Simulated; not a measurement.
# F6Se2Ir, a composed functional: a self-consistent calculation at fixed positions

Program: an electronic-structure code (development build), plane waves with its own PAW datasets. The cell is a slab in vacuum. It was generated, and needn't be a real material.

## Input

Lengths are in Å, energies in eV and positions fractional. Keys for the starting density, mixing and convergence are left out.

```yaml
crystal:
  lattice:
    - [5.051216, 0.0, 0.0]
    - [2.347861, -4.646073, 0.0]
    - [0.0, 0.0, 20.50045824]
  atoms:
    - { symbol: F, position: [0.836412, 0.324972, 0.41462488] }
    - { symbol: F, position: [0.332496, 0.830766, 0.41521426] }
    - { symbol: F, position: [0.818903, 0.842433, 0.41747299] }
    - { symbol: F, position: [0.157703, 0.664993, 0.53055424] }
    - { symbol: F, position: [0.17368, 0.159427, 0.53421533] }
    - { symbol: F, position: [0.683132, 0.142925, 0.53597812] }
    - { symbol: Se, position: [0.665891, 0.646987, 0.52291101] }
    - { symbol: Se, position: [0.341888, 0.322628, 0.42855838] }
    - { symbol: Ir, position: [0.015197, 0.989081, 0.58537512] }
kpoints:
  mp_grid: { grid: [4, 4, 1], shift: [0.0, 0.0, 0.0] }
magnetization:
  spin_polarized: false
scf:
  occupations: { method: fermi_dirac }
  lower_state_search: "off"
hamiltonian:
  pseudopotentials: { kind: paw }
  xc: { exchange: slater, correlation: pbe }
efield:
  axis: 3
  dipole_correction: true
basis:
  ecutwfc: 420
```

## Result

- Free energy: -26950.5783 eV per cell, -2994.5087 eV per atom (its zero depends on the PAW datasets)
- Energy extrapolated to zero smearing: -26950.4213 eV per cell
- Valence electrons: 91
- k-points at the start of the run: 10
- Spin: not polarised

Electrons near each atom are the smooth valence density's integral over a sphere (radii in Å: F 0.96, Se 1.40, Ir 1.40). The spheres may overlap, only waves up to 11 Å⁻¹ are summed, and the values aren't ionic charges.

| Atom | Electrons |
|---|---|
| F 1 | 6.43 |
| F 2 | 6.42 |
| F 3 | 6.42 |
| F 4 | 6.64 |
| F 5 | 6.72 |
| F 6 | 6.69 |
| Se 7 | 14.34 |
| Se 8 | 14.11 |
| Ir 9 | 16.62 |

Long-wave Fourier components of the smooth valence density, as its integral over the cell times exp(-iG·r), in electrons:

| h k l | d, Å | Re | Im |
|---|---|---|---|
| 0 0 1 | 20.500 | -82.8 | -2.32 |
| 0 0 2 | 10.250 | 60.7 | 3.14 |
| 0 0 3 | 6.833 | -31.5 | -1.31 |
| 0 0 4 | 5.125 | 3.61 | -3.64 |
| 0 1 0 | 4.646 | 7.24 | 0.16 |
| 0 1 1 | 4.531 | -8.57 | 6.56 |
| 0 1 -1 | 4.531 | -2.20 | -7.62 |
| 1 0 0 | 4.508 | 5.83 | -0.15 |
| 1 0 1 | 4.403 | -6.17 | 7.58 |
| 1 0 -1 | 4.403 | -2.41 | -8.15 |
| 1 1 0 | 4.366 | 7.05 | -1.03 |
| 1 1 1 | 4.270 | -2.74 | 8.55 |
| 1 1 -1 | 4.270 | -7.96 | -6.10 |
| 0 1 2 | 4.232 | 6.35 | -10.3 |

This state isn't known to be the ground state.
